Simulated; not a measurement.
# Ge2Zr2S2, PBE: a self-consistent calculation at fixed positions

Program: an electronic-structure code (development build), plane waves with its own PAW datasets. The cell matches entry 1538435 of the Crystallography Open Database, at 0.992 times its volume per atom.

## Input

Lengths are in Å, energies in eV and positions fractional. Keys for the starting density, mixing and convergence are left out.

```yaml
crystal:
  lattice:
    - [3.600565, 0.0, 0.0]
    - [0.0, 3.600565, 0.0]
    - [0.0, 0.0, 7.979092]
  atoms:
    - { symbol: Ge, position: [0.0, 0.0, 0.0] }
    - { symbol: Ge, position: [0.5, 0.5, 0.0] }
    - { symbol: Zr, position: [0.0, 0.5, 0.277] }
    - { symbol: Zr, position: [0.5, 0.0, 0.723] }
    - { symbol: S, position: [0.0, 0.5, 0.622] }
    - { symbol: S, position: [0.5, 0.0, 0.378] }
kpoints:
  mp_grid: { grid: [5, 5, 3], shift: [0.5, 0.5, 0.5] }
magnetization:
  spin_polarized: false
scf:
  occupations: { method: fermi_dirac }
  lower_state_search: "off"
hamiltonian:
  pseudopotentials: { kind: paw }
  xc: pbe
basis:
  ecutwfc: 420
```

## Result

- Free energy: -18768.6559 eV per cell, -3128.1093 eV per atom (its zero depends on the PAW datasets)
- Energy extrapolated to zero smearing: -18768.6206 eV per cell
- Valence electrons: 64
- k-points at the start of the run: 12
- Spin: not polarised

Electrons near each atom are the smooth valence density's integral over a sphere (radii in Å: Ge 1.40, Zr 1.40, S 1.32). The spheres may overlap, only waves up to 11 Å⁻¹ are summed, and the values aren't ionic charges.

| Atom | Electrons |
|---|---|
| Ge 1 | 13.32 |
| Ge 2 | 13.32 |
| Zr 3 | 10.05 |
| Zr 4 | 10.05 |
| S 5 | 5.48 |
| S 6 | 5.48 |

Long-wave Fourier components of the smooth valence density, as its integral over the cell times exp(-iG·r), in electrons:

| h k l | d, Å | Re | Im |
|---|---|---|---|
| 0 0 1 | 7.979 | 15.0 | 0.00 |
| 0 0 2 | 3.990 | 7.87 | 0.00 |
| 0 1 1 | 3.282 | 0.00 | 8.63 |
| 0 1 -1 | 3.282 | 0.00 | -8.63 |
| 1 0 1 | 3.282 | 0.00 | -8.63 |
| 1 0 -1 | 3.282 | 0.00 | 8.63 |
| 0 1 2 | 2.673 | 0.00 | 0.91 |
| 0 1 -2 | 2.673 | 0.00 | -0.91 |
| 1 0 2 | 2.673 | 0.00 | -0.91 |
| 1 0 -2 | 2.673 | 0.00 | 0.91 |
| 0 0 3 | 2.660 | 25.4 | 0.00 |
| 1 1 0 | 2.546 | 4.21 | 0.00 |
| 1 -1 0 | 2.546 | 4.21 | 0.00 |
| 1 1 1 | 2.425 | 20.8 | 0.00 |

This state isn't known to be the ground state.
